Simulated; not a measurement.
# Si2Pt2La, a composed functional: a self-consistent calculation at fixed positions

Program: an electronic-structure code (development build), plane waves with its own PAW datasets. The cell is disordered. It was generated, and needn't be a real material.

## Input

Lengths are in Å, energies in eV and positions fractional. Keys for the starting density, mixing and convergence are left out.

```yaml
crystal:
  lattice:
    - [4.447092, -0.771918, -0.120383]
    - [-0.354652, 4.467245, 0.598783]
    - [-0.166922, -0.096151, 4.948574]
  atoms:
    - { symbol: Si, position: [0.13306, 0.40355, 0.159431] }
    - { symbol: Si, position: [0.286647, 0.639795, 0.555361] }
    - { symbol: Pt, position: [0.333291, 0.962504, 0.092904] }
    - { symbol: Pt, position: [0.760649, 0.699763, 0.992415] }
    - { symbol: La, position: [0.689329, 0.234365, 0.582652] }
kpoints:
  mp_grid: { grid: [4, 4, 4], shift: [0.0, 0.0, 0.0] }
magnetization:
  spin_polarized: false
scf:
  occupations: { method: tetrahedron }
  lower_state_search: "off"
hamiltonian:
  pseudopotentials: { kind: paw }
  xc: { exchange: r2scan, correlation: pbe }
basis:
  ecutwfc: 500
```

## Result

- Free energy: -32613.2269 eV per cell, -6522.6454 eV per atom (its zero depends on the PAW datasets)
- Valence electrons: 55
- k-points at the start of the run: 36
- Spin: not polarised

Electrons near each atom are the smooth valence density's integral over a sphere (radii in Å: Si 1.40, Pt 1.40, La 1.40). The spheres may overlap, only waves up to 11 Å⁻¹ are summed, and the values aren't ionic charges.

| Atom | Electrons |
|---|---|
| Si 1 | 3.67 |
| Si 2 | 3.46 |
| Pt 3 | 17.23 |
| Pt 4 | 17.09 |
| La 5 | 8.37 |

Long-wave Fourier components of the smooth valence density, as its integral over the cell times exp(-iG·r), in electrons:

| h k l | d, Å | Re | Im |
|---|---|---|---|
| 0 0 1 | 4.917 | 19.8 | -5.10 |
| 1 0 0 | 4.370 | -7.56 | 4.21 |
| 0 1 0 | 4.354 | 6.72 | 10.6 |
| 1 -1 0 | 3.550 | -3.12 | -12.4 |
| 0 1 1 | 3.444 | 8.28 | 10.9 |
| 1 0 -1 | 3.314 | 6.98 | -1.23 |
| 1 0 1 | 3.221 | -10.4 | 1.93 |
| 0 1 -1 | 3.102 | 3.39 | 20.7 |
| 1 -1 -1 | 3.040 | 10.9 | -12.8 |
| 1 1 0 | 2.764 | -9.71 | -10.0 |
| 1 -1 1 | 2.740 | 3.83 | -6.57 |
| 1 1 1 | 2.461 | -18.2 | -7.66 |
| 0 0 2 | 2.458 | 13.6 | -10.2 |
| 1 1 -1 | 2.361 | -7.37 | -12.1 |

This state isn't known to be the ground state.
